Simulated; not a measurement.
# MoO2, r2SCANh: a self-consistent calculation at fixed positions

Program: an electronic-structure code (development build), plane waves with its own PAW datasets. The cell is a known structure type with other elements put in, at an estimated volume. It was generated, and needn't be a real material.

## Input

Lengths are in Å, energies in eV and positions fractional. Keys for the starting density, mixing and convergence are left out.

```yaml
crystal:
  lattice:
    - [0.0, 2.411707, 2.411707]
    - [2.411707, 0.0, 2.411707]
    - [2.411707, 2.411707, 0.0]
  atoms:
    - { symbol: Mo, position: [0.0, 0.0, 0.0], spin: 2.0 }
    - { symbol: O, position: [0.25, 0.25, 0.25], spin: 0.0 }
    - { symbol: O, position: [0.75, 0.75, 0.75], spin: 0.0 }
kpoints:
  mp_grid: { grid: [4, 4, 4], shift: [0, 0, 0] }
magnetization:
  spin_polarized: true
scf:
  occupations: { method: fermi_dirac, width: 0.0147 }
hamiltonian:
  pseudopotentials: { kind: paw }
  xc: r2scanh
basis:
  ecutwfc: 500
```

## Result

The hybrid ran on the mesh above. Its free energy and density were then corrected to a 6×6×6 mesh, by adding the change that an r2SCAN run showed between the two meshes.

- Free energy: -6104.7005 eV per cell, -2034.9002 eV per atom (its zero depends on the PAW datasets)
- Valence electrons: 26
- k-points at the start of the run: 8
- Spin: collinear
- Total spin moment of the cell: about 2.0 μB

Electrons near each atom are the smooth valence density's integral over a sphere (radii in Å: Mo 1.40, O 0.95). The spheres may overlap, only waves up to 11 Å⁻¹ are summed, and the values aren't ionic charges. The spin moments are the program's own, from other spheres that don't overlap.

| Atom | Electrons | Spin moment, μB |
|---|---|---|
| Mo 1 | 13.04 | 1.23 |
| O 2 | 5.90 | 0.05 |
| O 3 | 5.90 | 0.05 |

Long-wave Fourier components of the smooth valence density, as the integral over the cell of the density times exp(-iG·r), in electrons:

| h k l | d, Å | Re | Im |
|---|---|---|---|
| 0 0 1 | 2.785 | 7.03 | 0.00 |
| 0 1 0 | 2.785 | 7.03 | 0.00 |
| 1 0 0 | 2.785 | 7.03 | 0.00 |
| 1 1 1 | 2.785 | 7.03 | 0.00 |
| 0 1 1 | 2.412 | -1.74 | 0.00 |
| 1 0 1 | 2.412 | -1.74 | 0.00 |
| 1 1 0 | 2.412 | -1.74 | 0.00 |
| 0 1 -1 | 1.705 | 7.89 | 0.00 |
| 1 0 -1 | 1.705 | 7.89 | 0.00 |
| 1 1 2 | 1.705 | 7.89 | 0.00 |
| 1 2 1 | 1.705 | 7.89 | 0.00 |
| 1 -1 0 | 1.705 | 7.89 | 0.00 |
| 2 1 1 | 1.705 | 7.89 | 0.00 |
| 0 1 2 | 1.454 | 2.01 | 0.00 |

This state isn't known to be the ground state. The atoms' spin moments are those before the correction to the finer mesh.
